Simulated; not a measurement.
# Ca4C6Li2H2, BLYP: a self-consistent calculation at fixed positions

Program: an electronic-structure code (development build), plane waves with its own PAW datasets. The cell is disordered. It was generated, and needn't be a real material.

## Input

Lengths are in Å, energies in eV and positions fractional. Keys for the starting density, mixing and convergence are left out.

```yaml
crystal:
  lattice:
    - [6.872446, -0.2481, -1.073081]
    - [0.077942, 5.229526, -0.6496]
    - [-0.305902, 0.129611, 5.619342]
  atoms:
    - { symbol: Ca, position: [0.005052, 0.288607, 0.139603] }
    - { symbol: Ca, position: [0.41069, 0.418165, 0.002799] }
    - { symbol: Ca, position: [0.652, 0.933897, 0.179036] }
    - { symbol: Ca, position: [0.379626, 0.979766, 0.564552] }
    - { symbol: C, position: [0.223215, 0.922699, 0.000254] }
    - { symbol: C, position: [0.929248, 0.72769, 0.006101] }
    - { symbol: C, position: [0.319455, 0.431773, 0.445234] }
    - { symbol: C, position: [0.625001, 0.582673, 0.636702] }
    - { symbol: C, position: [0.809608, 0.521214, 0.428918] }
    - { symbol: C, position: [0.137555, 0.687496, 0.683051] }
    - { symbol: Li, position: [0.799182, 0.948523, 0.699007] }
    - { symbol: Li, position: [0.052951, 0.278895, 0.650737] }
    - { symbol: H, position: [0.144069, 0.678594, 0.159639] }
    - { symbol: H, position: [0.919166, 0.616501, 0.703291] }
kpoints:
  mp_grid: { grid: [3, 4, 4], shift: [0.0, 0.5, 0.5] }
magnetization:
  spin_polarized: false
scf:
  occupations: { method: fermi_dirac }
  lower_state_search: "off"
hamiltonian:
  pseudopotentials: { kind: paw }
  xc: blyp
basis:
  ecutwfc: 420
```

## Result

- Free energy: -9225.4035 eV per cell, -658.9574 eV per atom (its zero depends on the PAW datasets)
- Energy extrapolated to zero smearing: -9225.2908 eV per cell
- Valence electrons: 72
- k-points at the start of the run: 24
- Spin: not polarised

Electrons near each atom are the smooth valence density's integral over a sphere (radii in Å: Ca 1.40, C 1.06, Li 1.40, H 0.66). The spheres may overlap, only waves up to 11 Å⁻¹ are summed, and the values aren't ionic charges.

| Atom | Electrons |
|---|---|
| Ca 1 | 8.63 |
| Ca 2 | 8.49 |
| Ca 3 | 8.53 |
| Ca 4 | 8.56 |
| C 5 | 3.34 |
| C 6 | 3.37 |
| C 7 | 3.32 |
| C 8 | 3.28 |
| C 9 | 3.37 |
| C 10 | 3.32 |
| Li 11 | 2.90 |
| Li 12 | 2.87 |
| H 13 | 0.57 |
| H 14 | 0.60 |

Long-wave Fourier components of the smooth valence density, as its integral over the cell times exp(-iG·r), in electrons:

| h k l | d, Å | Re | Im |
|---|---|---|---|
| 1 0 0 | 6.806 | -1.78 | -4.60 |
| 0 0 1 | 5.476 | 4.12 | -3.12 |
| 0 1 0 | 5.242 | -1.19 | 1.21 |
| 1 0 -1 | 4.784 | -1.21 | 1.77 |
| 1 -1 0 | 4.201 | 0.77 | 4.42 |
| 1 1 0 | 4.106 | -9.78 | -1.05 |
| 0 1 -1 | 3.999 | 4.38 | -2.02 |
| 1 0 1 | 3.887 | 9.26 | -0.90 |
| 1 1 -1 | 3.672 | 4.74 | 3.53 |
| 0 1 1 | 3.605 | -6.56 | -3.56 |
| 1 -1 -1 | 3.410 | -2.86 | 4.05 |
| 2 0 0 | 3.403 | 2.14 | 5.32 |
| 1 -1 1 | 3.261 | 15.7 | 5.87 |
| 2 0 -1 | 3.207 | 9.93 | -0.93 |

This state isn't known to be the ground state.
